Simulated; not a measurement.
# Sr2F12Pb2, a composed functional: a self-consistent calculation at fixed positions

Program: an electronic-structure code (development build), plane waves with its own PAW datasets. The cell is a crystal's, with a point defect. It was generated, and needn't be a real material. It carries a charge of -2 e.

## Input

Lengths are in Å, energies in eV and positions fractional. Keys for the starting density, mixing and convergence are left out.

```yaml
crystal:
  lattice:
    - [5.386823, -0.033661, 0.041154]
    - [-0.033661, 5.343725, 0.06454]
    - [0.070775, 0.110995, 9.088884]
  atoms:
    - { symbol: Sr, position: [0.022835, 0.974629, 0.009613] }
    - { symbol: F, position: [0.976897, 0.008543, 0.499062] }
    - { symbol: F, position: [0.176163, 0.202336, 0.238451] }
    - { symbol: F, position: [0.816804, 0.176058, 0.743144] }
    - { symbol: F, position: [0.797967, 0.763101, 0.249933] }
    - { symbol: F, position: [0.166232, 0.808636, 0.738543] }
    - { symbol: F, position: [0.762333, 0.832789, 0.748591] }
    - { symbol: F, position: [0.195611, 0.769189, 0.234105] }
    - { symbol: F, position: [0.218031, 0.163332, 0.755845] }
    - { symbol: F, position: [0.757595, 0.202412, 0.246358] }
    - { symbol: Sr, position: [0.996223, 0.482128, 0.518561] }
    - { symbol: F, position: [0.496142, 0.999346, 0.997114] }
    - { symbol: F, position: [0.512865, 0.496372, 0.012331] }
    - { symbol: F, position: [0.500672, 0.537792, 0.496392] }
    - { symbol: Pb, position: [0.501868, 0.524006, 0.236074] }
    - { symbol: Pb, position: [0.475431, 0.535819, 0.773177] }
kpoints:
  mp_grid: { grid: [4, 4, 2], shift: [0.0, 0.0, 0.5] }
magnetization:
  spin_polarized: false
scf:
  occupations: { method: cold, width: 0.134 }
  lower_state_search: "off"
hamiltonian:
  pseudopotentials: { kind: paw }
  xc: { exchange: r2scan, correlation: pbe }
total_charge: -2
basis:
  ecutwfc: 500
```

## Result

- Free energy: -40657.9804 eV per cell, -2541.1238 eV per atom (its zero depends on the PAW datasets)
- Energy extrapolated to zero smearing: -40657.9797 eV per cell
- Valence electrons: 134
- k-points at the start of the run: 16
- Spin: not polarised

Electrons near each atom are the smooth valence density's integral over a sphere (radii in Å: Sr 1.40, F 0.96, Pb 1.40). The spheres may overlap, only waves up to 11 Å⁻¹ are summed, and the values aren't ionic charges.

| Atom | Electrons |
|---|---|
| Sr 1 | 7.95 |
| F 2 | 6.73 |
| F 3 | 6.70 |
| F 4 | 6.69 |
| F 5 | 6.77 |
| F 6 | 6.72 |
| F 7 | 6.71 |
| F 8 | 6.75 |
| F 9 | 6.70 |
| F 10 | 6.70 |
| Sr 11 | 7.92 |
| F 12 | 6.73 |
| F 13 | 6.81 |
| F 14 | 6.74 |
| Pb 15 | 12.15 |
| Pb 16 | 11.93 |

Long-wave Fourier components of the smooth valence density, as the integral over the cell of the density times exp(-iG·r), in electrons:

| h k l | d, Å | Re | Im |
|---|---|---|---|
| 0 0 1 | 9.086 | 3.59 | -0.11 |
| 1 0 0 | 5.386 | -5.29 | 0.14 |
| 0 1 0 | 5.342 | -3.37 | 6.08 |
| 1 0 1 | 4.665 | -13.5 | -1.63 |
| 0 1 1 | 4.655 | 10.5 | 6.87 |
| 1 0 -1 | 4.602 | -17.3 | -4.35 |
| 0 1 -1 | 4.557 | 11.1 | -5.70 |
| 0 0 2 | 4.543 | -32.2 | -5.19 |
| 1 -1 0 | 3.817 | 33.4 | 4.79 |
| 1 1 0 | 3.769 | 34.2 | -2.76 |
| 1 -1 -1 | 3.527 | 4.50 | -5.43 |
| 1 1 1 | 3.517 | 0.04 | -0.30 |
| 1 -1 1 | 3.511 | -2.61 | -4.54 |
| 0 1 2 | 3.503 | 2.20 | -2.52 |

This state isn't known to be the ground state.
